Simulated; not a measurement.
# S2Au4Ba4Te2O2, PBE: a self-consistent calculation at fixed positions

Program: an electronic-structure code (development build), plane waves with its own PAW datasets. The cell is a stack of two films. It was generated, and needn't be a real material.

## Input

Lengths are in Å, energies in eV and positions fractional. Keys for the starting density, mixing and convergence are left out.

```yaml
crystal:
  lattice:
    - [5.258683, -0.063486, 0.115634]
    - [-0.063486, 5.056739, -0.059999]
    - [0.35471, -0.184048, 15.719719]
  atoms:
    - { symbol: S, position: [0.052874, 0.029671, 0.286588] }
    - { symbol: S, position: [0.549836, 0.519386, 0.121117] }
    - { symbol: Au, position: [0.29161, 0.279652, 0.045552] }
    - { symbol: Au, position: [0.802542, 0.269217, 0.20371] }
    - { symbol: Au, position: [0.312265, 0.773025, 0.20657] }
    - { symbol: Au, position: [0.810964, 0.789807, 0.039885] }
    - { symbol: Ba, position: [0.338671, 0.562074, 0.88555] }
    - { symbol: Ba, position: [0.835769, 0.060252, 0.670734] }
    - { symbol: Ba, position: [0.83872, 0.551, 0.452185] }
    - { symbol: Ba, position: [0.344569, 0.046811, 0.451358] }
    - { symbol: Te, position: [0.836832, 0.069786, 0.904697] }
    - { symbol: Te, position: [0.329998, 0.560199, 0.649818] }
    - { symbol: O, position: [0.341362, 0.547139, 0.398249] }
    - { symbol: O, position: [0.823538, 0.06152, 0.513617] }
kpoints:
  mp_grid: { grid: [4, 4, 2], shift: [0.5, 0.0, 0.0] }
magnetization:
  spin_polarized: false
scf:
  occupations: { method: fermi_dirac }
  lower_state_search: "off"
hamiltonian:
  pseudopotentials: { kind: paw }
  xc: pbe
basis:
  ecutwfc: 420
```

## Result

- Free energy: -93304.4259 eV per cell, -6664.6018 eV per atom (its zero depends on the PAW datasets)
- Energy extrapolated to zero smearing: -93304.3780 eV per cell
- Valence electrons: 172
- k-points at the start of the run: 16
- Spin: not polarised

Electrons near each atom are the smooth valence density's integral over a sphere (radii in Å: S 1.32, Au 1.40, Ba 1.40, Te 1.40, O 0.95). The spheres may overlap, only waves up to 11 Å⁻¹ are summed, and the values aren't ionic charges.

| Atom | Electrons |
|---|---|
| S 1 | 5.53 |
| S 2 | 5.96 |
| Au 3 | 17.90 |
| Au 4 | 17.90 |
| Au 5 | 18.02 |
| Au 6 | 17.89 |
| Ba 7 | 7.35 |
| Ba 8 | 7.37 |
| Ba 9 | 7.38 |
| Ba 10 | 7.41 |
| Te 11 | 14.17 |
| Te 12 | 14.13 |
| O 13 | 5.51 |
| O 14 | 5.58 |

Long-wave Fourier components of the smooth valence density, as its integral over the cell times exp(-iG·r), in electrons:

| h k l | d, Å | Re | Im |
|---|---|---|---|
| 0 0 1 | 15.705 | 26.5 | -28.1 |
| 0 0 2 | 7.853 | 14.4 | -24.8 |
| 1 0 0 | 5.254 | 0.60 | -0.33 |
| 0 0 3 | 5.235 | -0.85 | 5.95 |
| 0 1 0 | 5.055 | 0.91 | -1.50 |
| 1 0 1 | 5.050 | 0.49 | 9.95 |
| 1 0 -1 | 4.917 | 5.40 | 8.28 |
| 0 1 -1 | 4.844 | 5.63 | -3.56 |
| 0 1 1 | 4.780 | 5.41 | -3.52 |
| 1 0 2 | 4.458 | -2.24 | 16.9 |
| 0 1 -2 | 4.295 | 1.56 | -13.5 |
| 1 0 -2 | 4.280 | 6.85 | 0.84 |
| 0 1 2 | 4.207 | 6.80 | 8.29 |
| 0 0 4 | 3.926 | 3.78 | 28.8 |

This state isn't known to be the ground state.
